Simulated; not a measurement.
# CaGe2Al2, PBE0: a self-consistent calculation at fixed positions

Program: an electronic-structure code (development build), plane waves with its own PAW datasets. The cell is a known structure type with other elements put in, at an estimated volume. It was generated, and needn't be a real material.

## Input

Lengths are in Å, energies in eV and positions fractional. Keys for the starting density, mixing and convergence are left out.

```yaml
crystal:
  lattice:
    - [4.253926, 0.0, 0.0]
    - [-2.126963, 3.684011, 0.0]
    - [0.0, 0.0, 6.776944]
  atoms:
    - { symbol: Ca, position: [0.0, 0.0, 0.0] }
    - { symbol: Ge, position: [0.3333, 0.6667, 0.2573] }
    - { symbol: Ge, position: [0.6667, 0.3333, 0.7427] }
    - { symbol: Al, position: [0.3333, 0.6667, 0.642] }
    - { symbol: Al, position: [0.6667, 0.3333, 0.358] }
kpoints:
  mp_grid: { grid: [3, 3, 2], shift: [0, 0, 0] }
magnetization:
  spin_polarized: false
scf:
  occupations: { method: gaussian, width: 0.0143 }
hamiltonian:
  pseudopotentials: { kind: paw }
  xc: pbe0
basis:
  ecutwfc: 420
```

## Result

The hybrid ran on the mesh above. Its free energy and density were then corrected to a 5×5×3 mesh, by adding the change that a PBE run showed between the two meshes.

- Free energy: -11487.6026 eV per cell, -2297.5205 eV per atom (its zero depends on the PAW datasets)
- Valence electrons: 44
- k-points at the start of the run: 8
- Spin: not polarised

Electrons near each atom are the smooth valence density's integral over a sphere (radii in Å: Ca 1.40, Ge 1.40, Al 1.40). The spheres may overlap, only waves up to 11 Å⁻¹ are summed, and the values aren't ionic charges.

| Atom | Electrons |
|---|---|
| Ca 1 | 8.44 |
| Ge 2 | 13.22 |
| Ge 3 | 13.22 |
| Al 4 | 2.14 |
| Al 5 | 2.14 |

Long-wave Fourier components of the smooth valence density, as its integral over the cell times exp(-iG·r), in electrons:

| h k l | d, Å | Re | Im |
|---|---|---|---|
| 0 0 1 | 6.777 | 4.72 | 0.00 |
| 0 1 0 | 3.684 | -5.35 | 0.00 |
| 1 0 0 | 3.684 | -5.35 | 0.00 |
| 1 -1 0 | 3.684 | -5.36 | 0.00 |
| 0 0 2 | 3.389 | -15.0 | 0.00 |
| 0 1 1 | 3.237 | 23.6 | 0.00 |
| 0 1 -1 | 3.237 | -9.96 | 0.00 |
| 1 0 1 | 3.237 | -9.96 | 0.00 |
| 1 0 -1 | 3.237 | 23.6 | 0.00 |
| 1 -1 1 | 3.237 | 23.5 | 0.00 |
| 1 -1 -1 | 3.237 | -9.95 | 0.00 |
| 0 1 2 | 2.494 | 12.1 | 0.00 |
| 0 1 -2 | 2.494 | 14.5 | 0.00 |
| 1 0 2 | 2.494 | 14.5 | 0.00 |

This state isn't known to be the ground state.
